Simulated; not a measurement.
# O4Na2Cu2, PBE +U: a self-consistent calculation at fixed positions

Program: an electronic-structure code (development build), plane waves with its own PAW datasets. The cell matches entry 1527508 of the Crystallography Open Database, at 1.047 times its volume per atom.

## Input

Lengths are in Å, energies in eV and positions fractional. Keys for the starting density, mixing and convergence are left out.

```yaml
crystal:
  lattice:
    - [5.580471, 0.0, 0.0]
    - [-4.18571878, 5.32675045, 0.0]
    - [-1.3966205, -0.03408596, 3.22567673]
  atoms:
    - { symbol: O, position: [0.4025, 0.23, 0.92] }
    - { symbol: O, position: [0.9025, 0.23, 0.92] }
    - { symbol: O, position: [0.0975, 0.77, 0.08] }
    - { symbol: O, position: [0.5975, 0.77, 0.08] }
    - { symbol: Na, position: [0.25, 0.5, 0.5] }
    - { symbol: Na, position: [0.75, 0.5, 0.5] }
    - { symbol: Cu, position: [0.0, 0.0, 0.0] }
    - { symbol: Cu, position: [0.5, 0.0, 0.0] }
kpoints:
  mp_grid: { grid: [4, 4, 6], shift: [0.5, 0.0, 0.5] }
magnetization:
  spin_polarized: true
scf:
  occupations: { method: fermi_dirac }
hamiltonian:
  pseudopotentials: { kind: paw }
  xc: pbe
  hubbard:
    projectors: all-electron-ortho-atomic
    sites: [{ species: Cu, l: d, u_eff: 3.24 }]
basis:
  ecutwfc: 420
```

## Result

- Free energy: -18489.1554 eV per cell, -2311.1444 eV per atom (its zero depends on the PAW datasets)
- Energy extrapolated to zero smearing: -18489.1504 eV per cell
- Valence electrons: 80
- k-points at the start of the run: 48
- Spin: collinear, with every site's spin moment under 0.01 μB

Electrons near each atom are the smooth valence density's integral over a sphere (radii in Å: O 0.95, Na 1.40, Cu 1.40). The spheres may overlap, only waves up to 11 Å⁻¹ are summed, and the values aren't ionic charges.

| Atom | Electrons |
|---|---|
| O 1 | 5.60 |
| O 2 | 5.60 |
| O 3 | 5.60 |
| O 4 | 5.60 |
| Na 5 | 8.43 |
| Na 6 | 8.43 |
| Cu 7 | 19.47 |
| Cu 8 | 19.47 |

Long-wave Fourier components of the smooth valence density, as its integral over the cell times exp(-iG·r), in electrons:

| h k l | d, Å | Re | Im |
|---|---|---|---|
| 0 1 0 | 5.327 | 21.2 | 0.00 |
| 0 0 1 | 3.226 | 32.2 | 0.00 |
| 0 1 -1 | 2.772 | 34.4 | 0.00 |
| 0 1 1 | 2.746 | 50.1 | 0.00 |
| 0 2 0 | 2.663 | 23.9 | 0.00 |
| 2 -1 -1 | 2.493 | 5.30 | 0.00 |
| 2 -2 0 | 2.492 | 5.30 | 0.00 |
| 2 -2 -1 | 2.488 | 24.8 | 0.00 |
| 2 -1 0 | 2.487 | 24.8 | 0.00 |
| 2 0 -1 | 2.081 | 44.1 | 0.00 |
| 2 -3 0 | 2.081 | 44.1 | 0.00 |
| 2 -3 -1 | 2.073 | 16.7 | 0.00 |
| 2 0 0 | 2.073 | 16.7 | 0.00 |
| 0 2 -1 | 2.064 | 0.35 | 0.00 |

This state isn't known to be the ground state.
